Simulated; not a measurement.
# Sc2Cl6, a composed functional: a self-consistent calculation at fixed positions

Program: an electronic-structure code (development build), plane waves with its own PAW datasets. The cell is strained, with displaced atoms. It was generated, and needn't be a real material.

## Input

Lengths are in Å, energies in eV and positions fractional. Keys for the starting density, mixing and convergence are left out.

```yaml
crystal:
  lattice:
    - [6.449496, -0.041027, 0.039136]
    - [-3.260279, 5.632676, -0.001586]
    - [0.060077, -3.722131, 6.082763]
  atoms:
    - { symbol: Sc, position: [0.303594, 0.649461, 0.971723] }
    - { symbol: Sc, position: [0.662964, 0.348558, 0.020306] }
    - { symbol: Cl, position: [0.76151, 0.157738, 0.234408] }
    - { symbol: Cl, position: [0.082117, 0.800737, 0.221482] }
    - { symbol: Cl, position: [0.418816, 0.476746, 0.219452] }
    - { symbol: Cl, position: [0.237725, 0.829624, 0.759129] }
    - { symbol: Cl, position: [0.960828, 0.201708, 0.779353] }
    - { symbol: Cl, position: [0.581764, 0.481876, 0.75242] }
kpoints:
  mp_grid: { grid: [4, 4, 3], shift: [0.0, 0.0, 0.0] }
magnetization:
  spin_polarized: false
scf:
  occupations: { method: fermi_dirac }
  lower_state_search: "off"
hamiltonian:
  pseudopotentials: { kind: paw }
  xc:
    exchange: { pbe: { weight: 1.0, kappa: 1.144, mu: 0.192 } }
    correlation: pbe
basis:
  ecutwfc: 420
```

## Result

- Free energy: -10728.5437 eV per cell, -1341.0680 eV per atom (its zero depends on the PAW datasets)
- Energy extrapolated to zero smearing: -10728.5437 eV per cell
- Valence electrons: 64
- k-points at the start of the run: 26
- Spin: not polarised

Electrons near each atom are the smooth valence density's integral over a sphere (radii in Å: Sc 1.40, Cl 1.28). The spheres may overlap, only waves up to 11 Å⁻¹ are summed, and the values aren't ionic charges.

| Atom | Electrons |
|---|---|
| Sc 1 | 9.56 |
| Sc 2 | 9.46 |
| Cl 3 | 6.19 |
| Cl 4 | 6.25 |
| Cl 5 | 6.25 |
| Cl 6 | 6.21 |
| Cl 7 | 6.26 |
| Cl 8 | 6.20 |

Long-wave Fourier components of the smooth valence density, as the integral over the cell of the density times exp(-iG·r), in electrons:

| h k l | d, Å | Re | Im |
|---|---|---|---|
| 0 0 1 | 6.094 | 22.3 | 0.59 |
| 1 -1 0 | 5.363 | -8.49 | -1.69 |
| 0 1 -1 | 5.355 | -8.67 | 0.43 |
| 1 0 0 | 5.341 | -5.97 | -2.15 |
| 1 -1 1 | 4.805 | -9.00 | -0.17 |
| 0 1 0 | 4.796 | -11.6 | -1.31 |
| 1 0 -1 | 4.722 | -9.89 | -1.70 |
| 1 0 1 | 3.555 | -1.80 | -0.56 |
| 1 -1 -1 | 3.534 | -5.15 | -0.41 |
| 0 1 -2 | 3.533 | -4.48 | -0.12 |
| 1 -2 1 | 3.254 | 2.01 | 2.93 |
| 2 -1 0 | 3.224 | 0.55 | 4.38 |
| 1 1 -1 | 3.218 | 2.08 | 1.72 |
| 1 -1 2 | 3.076 | -10.2 | -1.29 |

This state isn't known to be the ground state.
